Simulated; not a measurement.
# SnC, BLYP: a self-consistent calculation at fixed positions

Program: an electronic-structure code (development build), plane waves with its own PAW datasets. The cell is a known structure type with other elements put in, at an estimated volume. It was generated, and needn't be a real material.

## Input

Lengths are in Å, energies in eV and positions fractional. Keys for the starting density, mixing and convergence are left out.

```yaml
crystal:
  lattice:
    - [3.825198, 0.0, 0.0]
    - [0.0, 3.825198, 0.0]
    - [0.0, 0.0, 3.825198]
  atoms:
    - { symbol: Sn, position: [0.0, 0.0, 0.0] }
    - { symbol: C, position: [0.5, 0.5, 0.5] }
kpoints:
  mp_grid: { grid: [5, 5, 5], shift: [0.5, 0.5, 0.5] }
magnetization:
  spin_polarized: false
scf:
  occupations: { method: fermi_dirac }
  lower_state_search: "off"
hamiltonian:
  pseudopotentials: { kind: paw }
  xc: blyp
basis:
  ecutwfc: 420
```

## Result

- Free energy: -6286.5944 eV per cell, -3143.2972 eV per atom (its zero depends on the PAW datasets)
- Energy extrapolated to zero smearing: -6286.5515 eV per cell
- Valence electrons: 18
- k-points at the start of the run: 10
- Spin: not polarised

Electrons near each atom are the smooth valence density's integral over a sphere (radii in Å: Sn 1.40, C 1.06). The spheres may overlap, only waves up to 11 Å⁻¹ are summed, and the values aren't ionic charges.

| Atom | Electrons |
|---|---|
| Sn 1 | 11.88 |
| C 2 | 3.00 |

Long-wave Fourier components of the smooth valence density, as its integral over the cell times exp(-iG·r), in electrons:

| h k l | d, Å | Re | Im |
|---|---|---|---|
| 0 0 1 | 3.825 | 6.80 | 0.00 |
| 0 1 0 | 3.825 | 6.80 | 0.00 |
| 1 0 0 | 3.825 | 6.80 | 0.00 |
| 0 1 1 | 2.705 | 9.26 | 0.00 |
| 0 1 -1 | 2.705 | 9.26 | 0.00 |
| 1 0 1 | 2.705 | 9.26 | 0.00 |
| 1 0 -1 | 2.705 | 9.26 | 0.00 |
| 1 1 0 | 2.705 | 9.26 | 0.00 |
| 1 -1 0 | 2.705 | 9.26 | 0.00 |
| 1 1 1 | 2.208 | 4.70 | 0.00 |
| 1 1 -1 | 2.208 | 4.70 | 0.00 |
| 1 -1 1 | 2.208 | 4.70 | 0.00 |
| 1 -1 -1 | 2.208 | 4.70 | 0.00 |
| 0 0 2 | 1.913 | 5.86 | 0.00 |

This state isn't known to be the ground state.
